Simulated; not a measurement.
# C3ON2H10, r2SCAN: a self-consistent calculation at fixed positions

Program: an electronic-structure code (development build), plane waves with its own PAW datasets. The system is an isolated atom, molecule or cluster in a periodic box.

## Input

Lengths are in Å, energies in eV and positions fractional. Keys for the starting density, mixing and convergence are left out.

```yaml
crystal:
  lattice:
    - [10.674779, 0.0, 0.0]
    - [0.0, 10.329444, 0.0]
    - [0.0, 0.0, 11.198846]
  atoms:
    - { symbol: C, position: [0.568766938, 0.427072892, 0.370322621] }
    - { symbol: O, position: [0.561005218, 0.389287748, 0.490847238] }
    - { symbol: C, position: [0.457821777, 0.442782372, 0.551170309] }
    - { symbol: C, position: [0.482119725, 0.582938837, 0.59003998] }
    - { symbol: "N", position: [0.601500885, 0.561178327, 0.355825384] }
    - { symbol: "N", position: [0.340928032, 0.438027422, 0.481987233] }
    - { symbol: H, position: [0.488225044, 0.406926014, 0.324132795] }
    - { symbol: H, position: [0.641457502, 0.370127772, 0.329881284] }
    - { symbol: H, position: [0.439370599, 0.387591631, 0.634151343] }
    - { symbol: H, position: [0.583064187, 0.597824028, 0.593376213] }
    - { symbol: H, position: [0.443213136, 0.648585809, 0.527301841] }
    - { symbol: H, position: [0.444101668, 0.598473547, 0.675867205] }
    - { symbol: H, position: [0.659954246, 0.586021102, 0.425421356] }
    - { symbol: H, position: [0.522419549, 0.614947074, 0.366452466] }
    - { symbol: H, position: [0.340045754, 0.351414191, 0.437998123] }
    - { symbol: H, position: [0.349410311, 0.507995637, 0.41501597] }
kpoints:
  mp_grid: { grid: [1, 1, 1], shift: [0.0, 0.0, 0.0] }
magnetization:
  spin_polarized: false
scf:
  occupations: { method: gaussian, width: 0.0107 }
  lower_state_search: "off"
hamiltonian:
  pseudopotentials: { kind: paw }
  xc: r2scan
basis:
  ecutwfc: 500
```

## Result

- Free energy: -2253.3174 eV per cell, -140.8323 eV per atom (its zero depends on the PAW datasets)
- Energy extrapolated to zero smearing: -2253.3174 eV per cell
- Valence electrons: 38
- k-points at the start of the run: 1
- Spin: not polarised

Electrons near each atom are the smooth valence density's integral over a sphere (radii in Å: C 1.06, O 0.95, N 1.02, H 0.66). The spheres may overlap, only waves up to 11 Å⁻¹ are summed, and the values aren't ionic charges.

| Atom | Electrons |
|---|---|
| C 1 | 5.06 |
| O 2 | 6.04 |
| C 3 | 4.90 |
| C 4 | 4.73 |
| N 5 | 5.52 |
| N 6 | 5.46 |
| H 7 | 0.99 |
| H 8 | 0.92 |
| H 9 | 0.88 |
| H 10 | 0.88 |
| H 11 | 0.92 |
| H 12 | 0.92 |
| H 13 | 0.94 |
| H 14 | 0.98 |
| H 15 | 0.96 |
| H 16 | 0.93 |

Long-wave Fourier components of the smooth valence density, as its integral over the cell times exp(-iG·r), in electrons:

| h k l | d, Å | Re | Im |
|---|---|---|---|
| 0 0 1 | 11.199 | -30.1 | -5.60 |
| 1 0 0 | 10.675 | -30.4 | 0.78 |
| 0 1 0 | 10.329 | -31.2 | -4.49 |
| 1 0 1 | 7.727 | 28.4 | 4.46 |
| 1 0 -1 | 7.727 | 19.6 | -2.70 |
| 0 1 1 | 7.593 | 22.9 | 9.45 |
| 0 1 -1 | 7.593 | 26.5 | -0.22 |
| 1 1 0 | 7.423 | 23.6 | 2.79 |
| 1 -1 0 | 7.423 | 26.1 | -3.54 |
| 1 1 1 | 6.187 | -20.5 | -7.03 |
| 1 1 -1 | 6.187 | -16.4 | -1.64 |
| 1 -1 1 | 6.187 | -25.8 | -1.29 |
| 1 -1 -1 | 6.187 | -15.4 | 5.85 |
| 0 0 2 | 5.599 | 13.7 | 5.57 |

This state isn't known to be the ground state.
